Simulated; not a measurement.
# BaRuDy2O5, a composed functional: a self-consistent calculation at fixed positions

Program: an electronic-structure code (development build), plane waves with its own PAW datasets. The cell is a slab in vacuum. It was generated, and needn't be a real material.

## Input

Lengths are in Å, energies in eV and positions fractional. Keys for the starting density, mixing and convergence are left out.

```yaml
crystal:
  lattice:
    - [3.705942, 0.0, 0.0]
    - [-0.300336, 5.79688, 0.0]
    - [0.0, 0.0, 21.0642041]
  atoms:
    - { symbol: Ba, position: [0.097995, 0.91965, 0.40352818] }
    - { symbol: Ru, position: [0.578493, 0.429004, 0.4123055] }
    - { symbol: Dy, position: [0.550806, 0.961643, 0.56226436] }
    - { symbol: Dy, position: [0.06058, 0.444201, 0.50878675] }
    - { symbol: O, position: [0.602769, 0.676881, 0.48451076] }
    - { symbol: O, position: [0.61337, 0.224932, 0.48273785] }
    - { symbol: O, position: [0.079928, 0.733137, 0.59647182] }
    - { symbol: O, position: [0.056683, 0.188241, 0.58904837] }
    - { symbol: O, position: [0.059378, 0.421817, 0.41548495] }
kpoints:
  mp_grid: { grid: [5, 3, 1], shift: [0.0, 0.5, 0.0] }
magnetization:
  spin_polarized: false
scf:
  occupations: { method: methfessel_paxton, width: 0.0773 }
hamiltonian:
  pseudopotentials: { kind: paw }
  xc: { exchange: r2scan, correlation: pbe }
efield:
  axis: 3
  dipole_correction: true
basis:
  ecutwfc: 500
```

## Result

- Free energy: -35924.8923 eV per cell, -3991.6547 eV per atom (its zero depends on the PAW datasets)
- Energy extrapolated to zero smearing: -35924.8906 eV per cell
- Valence electrons: 96
- k-points at the start of the run: 8
- Spin: not polarised

Electrons near each atom are the smooth valence density's integral over a sphere (radii in Å: Ba 1.40, Ru 1.40, Dy 1.40, O 0.95). The spheres may overlap, only waves up to 11 Å⁻¹ are summed, and the values aren't ionic charges.

| Atom | Electrons |
|---|---|
| Ba 1 | 7.38 |
| Ru 2 | 16.11 |
| Dy 3 | 17.79 |
| Dy 4 | 18.34 |
| O 5 | 5.74 |
| O 6 | 5.84 |
| O 7 | 5.54 |
| O 8 | 5.61 |
| O 9 | 6.02 |

Long-wave Fourier components of the smooth valence density, as its integral over the cell times exp(-iG·r), in electrons:

| h k l | d, Å | Re | Im |
|---|---|---|---|
| 0 0 1 | 21.064 | -86.4 | -2.76 |
| 0 0 2 | 10.532 | 61.4 | 3.10 |
| 0 0 3 | 7.021 | -30.2 | -0.41 |
| 0 1 0 | 5.797 | -10.9 | -7.21 |
| 0 1 1 | 5.589 | 6.40 | 18.7 |
| 0 1 -1 | 5.589 | 15.2 | -4.81 |
| 0 0 4 | 5.266 | 2.96 | -3.96 |
| 0 1 2 | 5.079 | -3.12 | -26.8 |
| 0 1 -2 | 5.079 | -17.9 | 14.4 |
| 0 1 3 | 4.470 | 2.04 | 29.4 |
| 0 1 -3 | 4.470 | 18.5 | -19.3 |
| 0 0 5 | 4.213 | 13.5 | 7.85 |
| 0 1 4 | 3.898 | -3.52 | -26.0 |
| 0 1 -4 | 3.898 | -17.0 | 18.7 |

This state isn't known to be the ground state.
